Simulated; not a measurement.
# Li2Rh2Sn8, PBEsol: a self-consistent calculation at fixed positions

Program: an electronic-structure code (development build), plane waves with its own PAW datasets. The cell is strained, with displaced atoms. It was generated, and needn't be a real material.

## Input

Lengths are in Å, energies in eV and positions fractional. Keys for the starting density, mixing and convergence are left out.

```yaml
crystal:
  lattice:
    - [-0.017354, 6.479229, 0.068166]
    - [6.330519, -0.017354, -0.082137]
    - [3.227431, 3.17214, -5.47487]
  atoms:
    - { symbol: Li, position: [0.966181, 0.978648, 0.03334] }
    - { symbol: Li, position: [0.5136, 0.495247, 0.005491] }
    - { symbol: Rh, position: [0.254895, 0.245884, 0.487783] }
    - { symbol: Rh, position: [0.741129, 0.768873, 0.475568] }
    - { symbol: Sn, position: [0.723249, 0.495478, 0.262738] }
    - { symbol: Sn, position: [0.510552, 0.031425, 0.255374] }
    - { symbol: Sn, position: [0.012142, 0.204284, 0.281154] }
    - { symbol: Sn, position: [0.203442, 0.715327, 0.275216] }
    - { symbol: Sn, position: [0.776088, 0.316592, 0.743313] }
    - { symbol: Sn, position: [0.989904, 0.815964, 0.737566] }
    - { symbol: Sn, position: [0.486879, 0.997287, 0.706156] }
    - { symbol: Sn, position: [0.293646, 0.528825, 0.718641] }
kpoints:
  mp_grid: { grid: [3, 4, 4], shift: [0.5, 0.0, 0.5] }
magnetization:
  spin_polarized: false
scf:
  occupations: { method: fermi_dirac, width: 0.0174 }
  lower_state_search: "off"
hamiltonian:
  pseudopotentials: { kind: paw }
  xc: pbesol
basis:
  ecutwfc: 420
```

## Result

- Free energy: -60684.2460 eV per cell, -5057.0205 eV per atom (its zero depends on the PAW datasets)
- Energy extrapolated to zero smearing: -60684.2433 eV per cell
- Valence electrons: 152
- k-points at the start of the run: 24
- Spin: not polarised

Electrons near each atom are the smooth valence density's integral over a sphere (radii in Å: Li 1.40, Rh 1.40, Sn 1.40). The spheres may overlap, only waves up to 11 Å⁻¹ are summed, and the values aren't ionic charges.

| Atom | Electrons |
|---|---|
| Li 1 | 3.10 |
| Li 2 | 3.08 |
| Rh 3 | 16.54 |
| Rh 4 | 16.54 |
| Sn 5 | 12.47 |
| Sn 6 | 12.54 |
| Sn 7 | 12.50 |
| Sn 8 | 12.39 |
| Sn 9 | 12.39 |
| Sn 10 | 12.50 |
| Sn 11 | 12.43 |
| Sn 12 | 12.41 |

Long-wave Fourier components of the smooth valence density, as its integral over the cell times exp(-iG·r), in electrons:

| h k l | d, Å | Re | Im |
|---|---|---|---|
| 1 0 0 | 5.625 | -1.17 | 0.99 |
| 0 1 1 | 5.540 | -6.37 | -1.25 |
| 1 0 1 | 5.522 | 2.99 | 1.57 |
| 0 0 1 | 5.466 | -36.4 | -4.31 |
| 0 1 0 | 5.417 | 2.80 | 0.06 |
| 1 -1 0 | 4.538 | 0.82 | -3.51 |
| 1 1 1 | 4.516 | 6.28 | 5.96 |
| 1 -1 -1 | 3.550 | -16.3 | -0.92 |
| 1 1 2 | 3.488 | -21.6 | 0.07 |
| 1 1 0 | 3.475 | -11.5 | 1.19 |
| 1 -1 1 | 3.436 | -16.3 | -5.33 |
| 2 0 1 | 3.239 | 5.27 | 2.64 |
| 1 0 -1 | 3.205 | 0.33 | 4.44 |
| 0 1 2 | 3.194 | 1.86 | -2.38 |

This state isn't known to be the ground state.
